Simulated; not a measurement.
# AlP, a composed functional: a self-consistent calculation at fixed positions

Program: an electronic-structure code (development build), plane waves with its own PAW datasets. The cell matches entry 1011301 of the Crystallography Open Database, at 1.047 times its volume per atom.

## Input

Lengths are in Å, energies in eV and positions fractional. Keys for the starting density, mixing and convergence are left out.

```yaml
crystal:
  lattice:
    - [0.0, 2.75209305, 2.75209305]
    - [2.75209305, 0.0, 2.75209305]
    - [2.75209305, 2.75209305, 0.0]
  atoms:
    - { symbol: Al, position: [0.0, 0.0, 0.0] }
    - { symbol: P, position: [0.25, 0.25, 0.25] }
kpoints:
  mp_grid: { grid: [6, 6, 6], shift: [0.0, 0.0, 0.0] }
magnetization:
  spin_polarized: false
scf:
  occupations: { method: fermi_dirac, width: 0.0354 }
  lower_state_search: "off"
hamiltonian:
  pseudopotentials: { kind: paw }
  xc: { exchange: rpw86, correlation: lyp }
basis:
  ecutwfc: 420
```

## Result

- Free energy: -1320.3720 eV per cell, -660.1860 eV per atom (its zero depends on the PAW datasets)
- Energy extrapolated to zero smearing: -1320.3720 eV per cell
- Valence electrons: 8
- k-points at the start of the run: 16
- Spin: not polarised

Electrons near each atom are the smooth valence density's integral over a sphere (radii in Å: Al 1.40, P 1.39). The spheres may overlap, only waves up to 11 Å⁻¹ are summed, and the values aren't ionic charges.

| Atom | Electrons |
|---|---|
| Al 1 | 2.31 |
| P 2 | 4.80 |

Long-wave Fourier components of the smooth valence density, as its integral over the cell times exp(-iG·r), in electrons:

| h k l | d, Å | Re | Im |
|---|---|---|---|
| 0 0 1 | 3.178 | 0.65 | -2.17 |
| 0 1 0 | 3.178 | 0.65 | -2.17 |
| 1 0 0 | 3.178 | 0.65 | -2.17 |
| 1 1 1 | 3.178 | 0.65 | 2.17 |
| 0 1 1 | 2.752 | -1.17 | 0.00 |
| 1 0 1 | 2.752 | -1.17 | 0.00 |
| 1 1 0 | 2.752 | -1.17 | 0.00 |
| 1 2 1 | 1.946 | 0.14 | 0.00 |
| 2 1 1 | 1.946 | 0.14 | 0.00 |
| 0 1 -1 | 1.946 | 0.14 | 0.00 |
| 1 0 -1 | 1.946 | 0.14 | 0.00 |
| 1 1 2 | 1.946 | 0.14 | 0.00 |
| 1 -1 0 | 1.946 | 0.14 | 0.00 |
| 0 1 2 | 1.660 | -0.21 | -0.15 |

This state isn't known to be the ground state.
